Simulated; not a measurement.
# Cs4Te6, a composed functional: a self-consistent calculation at fixed positions

Program: an electronic-structure code (development build), plane waves with its own PAW datasets. The cell is a known structure type with other elements put in, then strained and with its atoms displaced. It was generated, and needn't be a real material.

## Input

Lengths are in Å, energies in eV and positions fractional. Keys for the starting density, mixing and convergence are left out.

```yaml
crystal:
  lattice:
    - [3.95216, 5.716667, 0.061334]
    - [4.098956, -5.81982, -0.059908]
    - [-0.001473, -0.088035, -8.540631]
  atoms:
    - { symbol: Cs, position: [0.582413, 0.420847, 0.328778] }
    - { symbol: Cs, position: [0.43324, 0.574667, 0.821549] }
    - { symbol: Cs, position: [0.107707, 0.898712, 0.049197] }
    - { symbol: Cs, position: [0.891327, 0.084264, 0.5275] }
    - { symbol: Te, position: [0.793722, 0.219949, 0.001023] }
    - { symbol: Te, position: [0.215132, 0.795137, 0.519424] }
    - { symbol: Te, position: [0.072392, 0.382456, 0.159157] }
    - { symbol: Te, position: [0.947118, 0.594766, 0.665303] }
    - { symbol: Te, position: [0.593257, 0.926313, 0.170272] }
    - { symbol: Te, position: [0.395173, 0.062634, 0.668884] }
kpoints:
  mp_grid: { grid: [2, 2, 1], shift: [0, 0, 0] }
magnetization:
  spin_polarized: false
scf:
  occupations: { method: fermi_dirac }
hamiltonian:
  pseudopotentials: { kind: paw }
  xc:
    exchange: pbe
    correlation: pbe
    exx: { coeff: 0.25, omega: 0.238 }
basis:
  ecutwfc: 420
```

## Result

The hybrid ran on the mesh above. Its free energy and density were then corrected to a 3×3×2 mesh, by adding the change that a PBE run showed between the two meshes.

- Free energy: -64611.1617 eV per cell, -6461.1162 eV per atom (its zero depends on the PAW datasets)
- Valence electrons: 132
- k-points at the start of the run: 4
- Spin: not polarised

Electrons near each atom are the smooth valence density's integral over a sphere (radii in Å: Cs 1.40, Te 1.40). The spheres may overlap, only waves up to 11 Å⁻¹ are summed, and the values aren't ionic charges.

| Atom | Electrons |
|---|---|
| Cs 1 | 6.71 |
| Cs 2 | 6.71 |
| Cs 3 | 6.72 |
| Cs 4 | 6.72 |
| Te 5 | 14.48 |
| Te 6 | 14.73 |
| Te 7 | 14.47 |
| Te 8 | 14.49 |
| Te 9 | 14.29 |
| Te 10 | 14.50 |

Long-wave Fourier components of the smooth valence density, as the integral over the cell of the density times exp(-iG·r), in electrons:

| h k l | d, Å | Re | Im |
|---|---|---|---|
| 0 0 1 | 8.539 | -0.05 | 1.08 |
| 0 1 0 | 6.681 | 9.53 | -0.55 |
| 1 0 0 | 6.523 | 8.46 | -2.00 |
| 1 -1 0 | 5.766 | -39.5 | 0.64 |
| 0 1 1 | 5.291 | -10.7 | -20.9 |
| 0 1 -1 | 5.233 | 7.66 | -18.3 |
| 1 0 -1 | 5.215 | -8.90 | 16.9 |
| 1 0 1 | 5.153 | 9.94 | 18.1 |
| 1 -1 -1 | 4.825 | -27.6 | 31.2 |
| 1 -1 1 | 4.733 | 28.7 | 24.4 |
| 0 0 2 | 4.270 | 2.75 | -41.5 |
| 1 1 0 | 4.025 | -3.63 | -3.39 |
| 1 1 -1 | 3.642 | 0.73 | -2.91 |
| 1 1 1 | 3.639 | -1.89 | -1.31 |

This state isn't known to be the ground state.
